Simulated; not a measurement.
# Ge9K3, PBE: a self-consistent calculation at fixed positions

Program: an electronic-structure code (development build), plane waves with its own PAW datasets. The cell is a known structure type with other elements put in, then strained and with its atoms displaced. It was generated, and needn't be a real material.

## Input

Lengths are in Å, energies in eV and positions fractional. Keys for the starting density, mixing and convergence are left out.

```yaml
crystal:
  lattice:
    - [0.069068, 6.028668, 0.034956]
    - [6.030206, 0.069068, -0.032962]
    - [3.088487, 3.007668, -7.404796]
  atoms:
    - { symbol: Ge, position: [0.379443, 0.70279, 0.235102] }
    - { symbol: Ge, position: [0.301483, 0.619887, 0.769623] }
    - { symbol: Ge, position: [0.40291, 0.122979, 0.195329] }
    - { symbol: Ge, position: [0.906956, 0.601958, 0.784956] }
    - { symbol: Ge, position: [0.199174, 0.450363, 0.550603] }
    - { symbol: Ge, position: [0.579095, 0.770099, 0.415323] }
    - { symbol: Ge, position: [0.217349, 0.009352, 0.567437] }
    - { symbol: Ge, position: [0.976213, 0.772486, 0.451149] }
    - { symbol: K, position: [0.849106, 0.355001, 0.270392] }
    - { symbol: K, position: [0.625524, 0.117437, 0.725648] }
    - { symbol: K, position: [0.016716, 0.010743, 0.985179] }
    - { symbol: Ge, position: [0.516254, 0.496497, 0.001461] }
kpoints:
  mp_grid: { grid: [3, 3, 3], shift: [0.5, 0.5, 0.5] }
magnetization:
  spin_polarized: false
scf:
  occupations: { method: fermi_dirac }
  lower_state_search: "off"
hamiltonian:
  pseudopotentials: { kind: paw }
  xc: pbe
basis:
  ecutwfc: 420
```

## Result

- Free energy: -43263.8518 eV per cell, -3605.3210 eV per atom (its zero depends on the PAW datasets)
- Energy extrapolated to zero smearing: -43263.7497 eV per cell
- Valence electrons: 153
- k-points at the start of the run: 14
- Spin: not polarised

Electrons near each atom are the smooth valence density's integral over a sphere (radii in Å: Ge 1.40, K 1.40). The spheres may overlap, only waves up to 11 Å⁻¹ are summed, and the values aren't ionic charges.

| Atom | Electrons |
|---|---|
| Ge 1 | 13.21 |
| Ge 2 | 13.12 |
| Ge 3 | 13.16 |
| Ge 4 | 13.24 |
| Ge 5 | 13.21 |
| Ge 6 | 13.07 |
| Ge 7 | 12.98 |
| Ge 8 | 13.14 |
| K 9 | 7.85 |
| K 10 | 7.86 |
| K 11 | 7.86 |
| Ge 12 | 13.24 |

Long-wave Fourier components of the smooth valence density, as its integral over the cell times exp(-iG·r), in electrons:

| h k l | d, Å | Re | Im |
|---|---|---|---|
| 0 0 1 | 7.405 | -19.1 | -0.14 |
| 1 0 0 | 5.605 | -10.9 | -24.9 |
| 0 1 1 | 5.605 | -10.5 | -29.1 |
| 0 1 0 | 5.563 | -14.0 | 27.5 |
| 1 0 1 | 5.560 | -12.7 | 31.3 |
| 1 1 1 | 4.312 | 2.45 | -2.69 |
| 1 -1 0 | 4.214 | -0.51 | -2.84 |
| 1 0 -1 | 3.841 | -16.8 | -8.41 |
| 0 1 2 | 3.840 | -17.9 | -9.71 |
| 0 1 -1 | 3.799 | -7.25 | -2.69 |
| 1 0 2 | 3.798 | -11.0 | 4.76 |
| 1 1 0 | 3.727 | 4.31 | 0.52 |
| 1 1 2 | 3.726 | 8.06 | 2.04 |
| 0 0 2 | 3.703 | -4.34 | 0.13 |

This state isn't known to be the ground state.
